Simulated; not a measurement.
# Se4Cr4Nd4, a composed functional: a self-consistent calculation at fixed positions

Program: an electronic-structure code (development build), plane waves with its own PAW datasets. The cell is a known structure type with other elements put in, then strained and with its atoms displaced. It was generated, and needn't be a real material.

## Input

Lengths are in Å, energies in eV and positions fractional. Keys for the starting density, mixing and convergence are left out.

```yaml
crystal:
  lattice:
    - [3.753753, -0.007734, -0.013632]
    - [-0.007735, 3.830479, -0.032129]
    - [-0.059601, -0.140455, 16.667688]
  atoms:
    - { symbol: Se, position: [0.304782, 0.744342, 0.188596] }
    - { symbol: Se, position: [0.212804, 0.771083, 0.679751] }
    - { symbol: Se, position: [0.761092, 0.227047, 0.81739] }
    - { symbol: Se, position: [0.720373, 0.265167, 0.309292] }
    - { symbol: Cr, position: [0.219178, 0.25224, 0.998107] }
    - { symbol: Cr, position: [0.262448, 0.223375, 0.500424] }
    - { symbol: Cr, position: [0.774234, 0.714112, 0.983124] }
    - { symbol: Cr, position: [0.714972, 0.76448, 0.511097] }
    - { symbol: Nd, position: [0.201285, 0.726361, 0.353074] }
    - { symbol: Nd, position: [0.216052, 0.75696, 0.867589] }
    - { symbol: Nd, position: [0.746925, 0.256533, 0.634653] }
    - { symbol: Nd, position: [0.760085, 0.243297, 0.146608] }
kpoints:
  mp_grid: { grid: [5, 5, 1], shift: [0.0, 0.0, 0.0] }
magnetization:
  spin_polarized: false
scf:
  occupations: { method: fermi_dirac }
  lower_state_search: "off"
hamiltonian:
  pseudopotentials: { kind: paw }
  xc:
    exchange: { pbe: { weight: 1.0, kappa: 1.189, mu: 0.2382 } }
    correlation: { pbe: { weight: 1.0, beta: 0.0741 } }
total_charge: 2
basis:
  ecutwfc: 420
```

## Result

- Free energy: -64914.0705 eV per cell, -5409.5059 eV per atom (its zero depends on the PAW datasets)
- Energy extrapolated to zero smearing: -64913.0963 eV per cell
- Valence electrons: 174
- k-points at the start of the run: 13
- Spin: not polarised

Electrons near each atom are the smooth valence density's integral over a sphere (radii in Å: Se 1.40, Cr 1.40, Nd 1.40). The spheres may overlap, only waves up to 11 Å⁻¹ are summed, and the values aren't ionic charges.

| Atom | Electrons |
|---|---|
| Se 1 | 15.26 |
| Se 2 | 15.12 |
| Se 3 | 15.12 |
| Se 4 | 15.27 |
| Cr 5 | 13.13 |
| Cr 6 | 13.13 |
| Cr 7 | 13.24 |
| Cr 8 | 13.16 |
| Nd 9 | 11.65 |
| Nd 10 | 11.80 |
| Nd 11 | 11.74 |
| Nd 12 | 11.67 |

Long-wave Fourier components of the smooth valence density, as its integral over the cell times exp(-iG·r), in electrons:

| h k l | d, Å | Re | Im |
|---|---|---|---|
| 0 0 1 | 16.666 | 0.06 | 0.53 |
| 0 0 2 | 8.333 | 1.37 | 0.57 |
| 0 0 3 | 5.555 | -0.10 | 16.0 |
| 0 0 4 | 4.166 | 7.13 | 2.29 |
| 0 1 0 | 3.830 | 1.16 | -0.18 |
| 1 0 0 | 3.754 | 2.50 | 1.24 |
| 0 1 -1 | 3.747 | -2.03 | -5.49 |
| 0 1 1 | 3.719 | -5.22 | 4.82 |
| 1 0 -1 | 3.668 | 6.84 | -7.70 |
| 1 0 1 | 3.656 | 3.97 | 8.52 |
| 0 1 -2 | 3.502 | -3.96 | 2.08 |
| 0 1 2 | 3.458 | 3.17 | -1.55 |
| 1 0 -2 | 3.432 | 6.36 | -5.88 |
| 1 0 2 | 3.413 | -2.84 | 2.22 |

This state isn't known to be the ground state.
